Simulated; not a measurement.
# Sb4As2S4, r2SCAN: a self-consistent calculation at fixed positions

Program: an electronic-structure code (development build), plane waves with its own PAW datasets. The cell is a known structure type with other elements put in, at an estimated volume, with no exact symmetry. It was generated, and needn't be a real material.

## Input

Lengths are in Å, energies in eV and positions fractional. Keys for the starting density, mixing and convergence are left out.

```yaml
crystal:
  lattice:
    - [-0.04980509, 3.93645314, 0.09300274]
    - [5.40823167, -2.03584606, 0.02218801]
    - [-0.21649981, 1.7034439, -10.73075676]
  atoms:
    - { symbol: Sb, position: [0.836874, 0.740842, 0.813154] }
    - { symbol: Sb, position: [0.078959, 0.25018, 0.168729] }
    - { symbol: Sb, position: [0.819583, 0.213106, 0.575764] }
    - { symbol: Sb, position: [0.233168, 0.691764, 0.382979] }
    - { symbol: As, position: [0.295519, 0.747953, 0.986956] }
    - { symbol: As, position: [0.544314, 0.221742, 0.022797] }
    - { symbol: S, position: [0.218189, 0.203895, 0.792571] }
    - { symbol: S, position: [0.886058, 0.844728, 0.257978] }
    - { symbol: S, position: [0.600926, 0.801477, 0.610183] }
    - { symbol: S, position: [0.454088, 0.305488, 0.413924] }
kpoints:
  mp_grid: { grid: [5, 4, 2], shift: [0.5, 0.5, 0.0] }
magnetization:
  spin_polarized: false
scf:
  occupations: { method: methfessel_paxton, width: 0.1964 }
  lower_state_search: "off"
hamiltonian:
  pseudopotentials: { kind: paw }
  xc: r2scan
basis:
  ecutwfc: 500
```

## Result

- Free energy: -39347.4809 eV per cell, -3934.7481 eV per atom (its zero depends on the PAW datasets)
- Energy extrapolated to zero smearing: -39347.4811 eV per cell
- Valence electrons: 114
- k-points at the start of the run: 20
- Spin: not polarised

Electrons near each atom are the smooth valence density's integral over a sphere (radii in Å: Sb 1.40, As 1.40, S 1.32). The spheres may overlap, only waves up to 11 Å⁻¹ are summed, and the values aren't ionic charges.

| Atom | Electrons |
|---|---|
| Sb 1 | 13.03 |
| Sb 2 | 13.27 |
| Sb 3 | 13.06 |
| Sb 4 | 12.93 |
| As 5 | 13.97 |
| As 6 | 14.18 |
| S 7 | 5.22 |
| S 8 | 5.45 |
| S 9 | 5.47 |
| S 10 | 5.33 |

Long-wave Fourier components of the smooth valence density, as its integral over the cell times exp(-iG·r), in electrons:

| h k l | d, Å | Re | Im |
|---|---|---|---|
| 0 0 1 | 10.764 | 10.0 | -2.62 |
| 0 0 2 | 5.382 | 12.9 | 1.28 |
| 0 1 0 | 5.380 | 3.57 | -0.95 |
| 0 1 -1 | 4.874 | 11.4 | -3.43 |
| 0 1 1 | 4.753 | -5.49 | 3.71 |
| 0 1 -2 | 3.866 | 31.5 | 1.07 |
| 0 1 2 | 3.747 | -31.1 | -15.0 |
| 1 -1 0 | 3.692 | -10.5 | 4.59 |
| 1 -1 1 | 3.649 | 8.64 | -6.45 |
| 1 0 0 | 3.644 | 2.88 | -4.77 |
| 0 0 3 | 3.588 | 5.88 | -2.83 |
| 1 0 1 | 3.577 | -25.0 | -11.3 |
| 1 -1 -1 | 3.355 | -3.84 | -17.0 |
| 1 0 -1 | 3.339 | 10.2 | -6.45 |

This state isn't known to be the ground state.
